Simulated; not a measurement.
# CdCrF6Cs2, PBEsol with spin-orbit coupling: a self-consistent calculation at fixed positions

Program: an electronic-structure code (development build), plane waves with its own PAW datasets. The cell is a known structure type with other elements put in, at an estimated volume. It was generated, and needn't be a real material.

## Input

Lengths are in Å, energies in eV and positions fractional. Keys for the starting density, mixing and convergence are left out.

```yaml
crystal:
  lattice:
    - [0.0, 4.449749, 4.449749]
    - [4.449749, 0.0, 4.449749]
    - [4.449749, 4.449749, 0.0]
  atoms:
    - { symbol: Cd, position: [0.5, 0.5, 0.5] }
    - { symbol: Cr, position: [0.0, 0.0, 0.0] }
    - { symbol: F, position: [0.785, 0.215, 0.215] }
    - { symbol: F, position: [0.215, 0.785, 0.215] }
    - { symbol: F, position: [0.215, 0.785, 0.785] }
    - { symbol: F, position: [0.785, 0.215, 0.785] }
    - { symbol: F, position: [0.215, 0.215, 0.785] }
    - { symbol: F, position: [0.785, 0.785, 0.215] }
    - { symbol: Cs, position: [0.25, 0.25, 0.25] }
    - { symbol: Cs, position: [0.75, 0.75, 0.75] }
kpoints:
  mp_grid: { grid: [4, 4, 4], shift: [0.0, 0.0, 0.0] }
magnetization:
  noncollinear: true
  spin_orbit: true
scf:
  occupations: { method: fermi_dirac }
hamiltonian:
  pseudopotentials: { kind: paw_fr }
  xc: pbesol
basis:
  ecutwfc: 420
```

## Result

- Free energy: -27524.5359 eV per cell, -2752.4536 eV per atom (its zero depends on the PAW datasets)
- Energy extrapolated to zero smearing: -27524.2845 eV per cell
- Valence electrons: 94
- k-points at the start of the run: 8
- Spin: spinor wavefunctions, with every site's spin moment under 0.01 μB

Electrons near each atom are the smooth valence density's integral over a sphere (radii in Å: Cd 1.40, Cr 1.40, F 0.96, Cs 1.40). The spheres may overlap, only waves up to 11 Å⁻¹ are summed, and the values aren't ionic charges.

| Atom | Electrons |
|---|---|
| Cd 1 | 18.56 |
| Cr 2 | 14.37 |
| F 3 | 6.68 |
| F 4 | 6.68 |
| F 5 | 6.68 |
| F 6 | 6.68 |
| F 7 | 6.68 |
| F 8 | 6.68 |
| Cs 9 | 6.69 |
| Cs 10 | 6.69 |

Long-wave Fourier components of the smooth valence density, as its integral over the cell times exp(-iG·r), in electrons:

| h k l | d, Å | Re | Im |
|---|---|---|---|
| 0 0 1 | 5.138 | 3.15 | 0.00 |
| 0 1 0 | 5.138 | 3.15 | 0.00 |
| 1 0 0 | 5.138 | 3.15 | 0.00 |
| 1 1 1 | 5.138 | 3.15 | 0.00 |
| 0 1 1 | 4.450 | 30.9 | 0.00 |
| 1 0 1 | 4.450 | 30.9 | 0.00 |
| 1 1 0 | 4.450 | 30.9 | 0.00 |
| 1 2 1 | 3.146 | 20.8 | 0.00 |
| 2 1 1 | 3.146 | 20.8 | 0.00 |
| 0 1 -1 | 3.146 | 20.8 | 0.00 |
| 1 0 -1 | 3.146 | 20.8 | 0.00 |
| 1 1 2 | 3.146 | 20.8 | 0.00 |
| 1 -1 0 | 3.146 | 20.8 | 0.00 |
| 0 1 2 | 2.683 | -5.71 | 0.00 |

A later search on this cell and these settings reached a state 176 meV per atom lower, so the state above isn't the ground state.
